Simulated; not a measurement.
# Fe2Se8Mo6, PBE: a self-consistent calculation at fixed positions

Program: an electronic-structure code (development build), plane waves with its own PAW datasets. The cell is a known structure type with other elements put in, at an estimated volume. It was generated, and needn't be a real material.

## Input

Lengths are in Å, energies in eV and positions fractional. Keys for the starting density, mixing and convergence are left out.

```yaml
crystal:
  lattice:
    - [6.734874, 0.0, 0.0]
    - [-0.155455, 6.695782, 0.0]
    - [-0.861136, -0.714899, 6.619163]
  atoms:
    - { symbol: Fe, position: [0.0951, 0.9997, 0.8431] }
    - { symbol: Fe, position: [0.9049, 0.0003, 0.1569] }
    - { symbol: Se, position: [0.1191, 0.733, 0.3634] }
    - { symbol: Se, position: [0.8809, 0.267, 0.6366] }
    - { symbol: Se, position: [0.2137, 0.2058, 0.1877] }
    - { symbol: Se, position: [0.7863, 0.7942, 0.8123] }
    - { symbol: Se, position: [0.3885, 0.143, 0.7227] }
    - { symbol: Se, position: [0.6115, 0.857, 0.2773] }
    - { symbol: Se, position: [0.728, 0.3609, 0.1381] }
    - { symbol: Se, position: [0.272, 0.6391, 0.8619] }
    - { symbol: Mo, position: [0.2241, 0.4155, 0.5373] }
    - { symbol: Mo, position: [0.7759, 0.5845, 0.4627] }
    - { symbol: Mo, position: [0.4019, 0.5429, 0.22] }
    - { symbol: Mo, position: [0.5981, 0.4571, 0.78] }
    - { symbol: Mo, position: [0.5491, 0.2225, 0.4087] }
    - { symbol: Mo, position: [0.4509, 0.7775, 0.5913] }
kpoints:
  mp_grid: { grid: [3, 3, 3], shift: [0.5, 0.0, 0.0] }
magnetization:
  spin_polarized: false
scf:
  occupations: { method: fermi_dirac, width: 0.0177 }
  lower_state_search: "off"
hamiltonian:
  pseudopotentials: { kind: paw }
  xc: pbe
basis:
  ecutwfc: 420
```

## Result

- Free energy: -82452.9582 eV per cell, -5153.3099 eV per atom (its zero depends on the PAW datasets)
- Energy extrapolated to zero smearing: -82452.9442 eV per cell
- Valence electrons: 244
- k-points at the start of the run: 14
- Spin: not polarised

Electrons near each atom are the smooth valence density's integral over a sphere (radii in Å: Fe 1.40, Se 1.40, Mo 1.40). The spheres may overlap, only waves up to 11 Å⁻¹ are summed, and the values aren't ionic charges.

| Atom | Electrons |
|---|---|
| Fe 1 | 15.47 |
| Fe 2 | 15.47 |
| Se 3 | 15.23 |
| Se 4 | 15.23 |
| Se 5 | 15.28 |
| Se 6 | 15.28 |
| Se 7 | 15.39 |
| Se 8 | 15.39 |
| Se 9 | 15.26 |
| Se 10 | 15.26 |
| Mo 11 | 12.90 |
| Mo 12 | 12.90 |
| Mo 13 | 12.93 |
| Mo 14 | 12.93 |
| Mo 15 | 12.95 |
| Mo 16 | 12.95 |

Long-wave Fourier components of the smooth valence density, as its integral over the cell times exp(-iG·r), in electrons:

| h k l | d, Å | Re | Im |
|---|---|---|---|
| 1 0 0 | 6.675 | -13.2 | 0.00 |
| 0 1 0 | 6.657 | -6.61 | 0.00 |
| 0 0 1 | 6.619 | -17.4 | 0.00 |
| 1 0 -1 | 5.043 | 5.68 | 0.00 |
| 0 1 -1 | 4.968 | 19.5 | 0.00 |
| 1 -1 0 | 4.803 | 23.7 | 0.00 |
| 1 1 0 | 4.629 | 21.2 | 0.00 |
| 0 1 1 | 4.460 | 14.7 | 0.00 |
| 1 0 1 | 4.419 | 21.8 | 0.00 |
| 1 1 -1 | 4.128 | 10.4 | 0.00 |
| 1 -1 -1 | 3.920 | 15.3 | 0.00 |
| 1 -1 1 | 3.856 | 35.5 | 0.00 |
| 1 1 1 | 3.528 | 36.5 | 0.00 |
| 2 0 0 | 3.337 | -25.1 | 0.00 |

This state isn't known to be the ground state.
